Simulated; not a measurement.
# Ca4C6Li2H2, PBE: a self-consistent calculation at fixed positions

Program: an electronic-structure code (development build), plane waves with its own PAW datasets. The cell is strained, with displaced atoms. It was generated, and needn't be a real material.

## Input

Lengths are in Å, energies in eV and positions fractional. Keys for the starting density, mixing and convergence are left out.

```yaml
crystal:
  lattice:
    - [6.906884, -0.037877, -0.020468]
    - [-0.037877, 6.803241, 0.230381]
    - [-0.011254, 0.12667, 3.84349]
  atoms:
    - { symbol: Ca, position: [0.185827, 0.693949, 0.465056] }
    - { symbol: Ca, position: [0.316463, 0.166886, 0.500003] }
    - { symbol: Ca, position: [0.806989, 0.340425, 0.502025] }
    - { symbol: Ca, position: [0.690367, 0.824176, 0.472228] }
    - { symbol: C, position: [0.634721, 0.133332, 0.96481] }
    - { symbol: C, position: [0.856258, 0.658215, 0.958329] }
    - { symbol: C, position: [0.361148, 0.849177, 0.013842] }
    - { symbol: C, position: [0.174783, 0.357238, 0.982486] }
    - { symbol: C, position: [0.004309, 0.505016, 0.999526] }
    - { symbol: C, position: [0.489711, 0.000123, 0.005426] }
    - { symbol: Li, position: [0.000276, 0.990343, 0.999559] }
    - { symbol: Li, position: [0.490055, 0.521656, 0.968875] }
    - { symbol: H, position: [0.989727, 0.994106, 0.473906] }
    - { symbol: H, position: [0.495889, 0.494585, 0.507198] }
kpoints:
  mp_grid: { grid: [3, 3, 5], shift: [0.5, 0.5, 0.0] }
magnetization:
  spin_polarized: false
scf:
  occupations: { method: fermi_dirac }
  lower_state_search: "off"
hamiltonian:
  pseudopotentials: { kind: paw }
  xc: pbe
basis:
  ecutwfc: 420
```

## Result

- Free energy: -9215.7585 eV per cell, -658.2685 eV per atom (its zero depends on the PAW datasets)
- Energy extrapolated to zero smearing: -9215.7583 eV per cell
- Valence electrons: 72
- k-points at the start of the run: 23
- Spin: not polarised

Electrons near each atom are the smooth valence density's integral over a sphere (radii in Å: Ca 1.40, C 1.06, Li 1.40, H 0.66). The spheres may overlap, only waves up to 11 Å⁻¹ are summed, and the values aren't ionic charges.

| Atom | Electrons |
|---|---|
| Ca 1 | 8.60 |
| Ca 2 | 8.57 |
| Ca 3 | 8.50 |
| Ca 4 | 8.58 |
| C 5 | 4.07 |
| C 6 | 3.86 |
| C 7 | 4.12 |
| C 8 | 3.68 |
| C 9 | 4.05 |
| C 10 | 4.63 |
| Li 11 | 2.78 |
| Li 12 | 2.83 |
| H 13 | 0.66 |
| H 14 | 0.65 |

Long-wave Fourier components of the smooth valence density, as its integral over the cell times exp(-iG·r), in electrons:

| h k l | d, Å | Re | Im |
|---|---|---|---|
| 1 0 0 | 6.907 | -1.12 | -0.65 |
| 0 1 0 | 6.792 | 0.88 | 2.15 |
| 1 -1 0 | 4.869 | -9.65 | -2.18 |
| 1 1 0 | 4.817 | -10.2 | 0.24 |
| 0 0 1 | 3.837 | -6.62 | -0.82 |
| 2 0 0 | 3.453 | -10.4 | 0.99 |
| 0 1 1 | 3.440 | 2.55 | -0.80 |
| 0 2 0 | 3.396 | -6.60 | 0.92 |
| 1 0 -1 | 3.362 | 0.79 | -0.81 |
| 1 0 1 | 3.346 | -1.69 | -1.31 |
| 0 1 -1 | 3.249 | -2.51 | 1.26 |
| 1 -1 -1 | 3.092 | -2.67 | 1.31 |
| 2 -1 0 | 3.092 | -6.14 | -0.74 |
| 1 1 1 | 3.067 | -2.33 | 0.92 |

This state isn't known to be the ground state.
